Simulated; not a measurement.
# O6Rb2Na4B2, PBE: a self-consistent calculation at fixed positions

Program: an electronic-structure code (development build), plane waves with its own PAW datasets. The cell is strained, with displaced atoms. It was generated, and needn't be a real material.

## Input

Lengths are in Å, energies in eV and positions fractional. Keys for the starting density, mixing and convergence are left out.

```yaml
crystal:
  lattice:
    - [6.08545, -0.018327, -0.002094]
    - [-0.016973, 5.634113, 0.129626]
    - [-0.001894, 0.126636, 5.62705]
  atoms:
    - { symbol: O, position: [0.263515, 0.962299, 0.658771] }
    - { symbol: O, position: [0.246222, 0.548416, 0.644358] }
    - { symbol: O, position: [0.738249, 0.03795, 0.349132] }
    - { symbol: O, position: [0.752818, 0.462305, 0.334523] }
    - { symbol: Rb, position: [0.74765, 0.747335, 0.879697] }
    - { symbol: Rb, position: [0.247311, 0.245032, 0.108271] }
    - { symbol: O, position: [0.247916, 0.748212, 0.033859] }
    - { symbol: O, position: [0.755669, 0.256236, 0.973879] }
    - { symbol: Na, position: [0.478735, 0.749796, 0.366798] }
    - { symbol: Na, position: [0.01603, 0.741482, 0.358448] }
    - { symbol: Na, position: [0.986246, 0.259094, 0.633798] }
    - { symbol: Na, position: [0.520116, 0.247572, 0.649248] }
    - { symbol: B, position: [0.247205, 0.748019, 0.782219] }
    - { symbol: B, position: [0.750826, 0.248203, 0.224851] }
kpoints:
  mp_grid: { grid: [3, 3, 3], shift: [0.0, 0.5, 0.0] }
magnetization:
  spin_polarized: false
scf:
  occupations: { method: fermi_dirac, width: 0.1073 }
  lower_state_search: "off"
hamiltonian:
  pseudopotentials: { kind: paw }
  xc: pbe
basis:
  ecutwfc: 420
```

## Result

- Free energy: -16208.9530 eV per cell, -1157.7824 eV per atom (its zero depends on the PAW datasets)
- Energy extrapolated to zero smearing: -16208.9530 eV per cell
- Valence electrons: 96
- k-points at the start of the run: 14
- Spin: not polarised

Electrons near each atom are the smooth valence density's integral over a sphere (radii in Å: O 0.95, Rb 1.40, Na 1.40, B 1.15). The spheres may overlap, only waves up to 11 Å⁻¹ are summed, and the values aren't ionic charges.

| Atom | Electrons |
|---|---|
| O 1 | 5.86 |
| O 2 | 5.84 |
| O 3 | 5.87 |
| O 4 | 5.85 |
| Rb 5 | 7.50 |
| Rb 6 | 7.50 |
| O 7 | 5.81 |
| O 8 | 5.81 |
| Na 9 | 8.49 |
| Na 10 | 8.48 |
| Na 11 | 8.44 |
| Na 12 | 8.47 |
| B 13 | 5.21 |
| B 14 | 5.38 |

Long-wave Fourier components of the smooth valence density, as its integral over the cell times exp(-iG·r), in electrons:

| h k l | d, Å | Re | Im |
|---|---|---|---|
| 1 0 0 | 6.085 | -0.27 | -0.16 |
| 0 1 0 | 5.630 | -0.86 | 0.37 |
| 0 0 1 | 5.623 | -10.8 | 0.09 |
| 1 -1 0 | 4.145 | -13.4 | -0.18 |
| 1 0 -1 | 4.131 | -8.63 | 1.03 |
| 1 0 1 | 4.129 | 9.33 | -0.62 |
| 1 1 0 | 4.120 | 9.44 | -0.75 |
| 0 1 1 | 4.072 | 9.85 | -0.39 |
| 0 1 -1 | 3.891 | -9.66 | -1.34 |
| 1 -1 -1 | 3.392 | 2.81 | -1.79 |
| 1 1 1 | 3.377 | -0.69 | -0.99 |
| 1 -1 1 | 3.284 | 2.96 | -1.29 |
| 1 1 -1 | 3.272 | -0.70 | 0.19 |
| 2 0 0 | 3.043 | -12.6 | -0.14 |

This state isn't known to be the ground state.
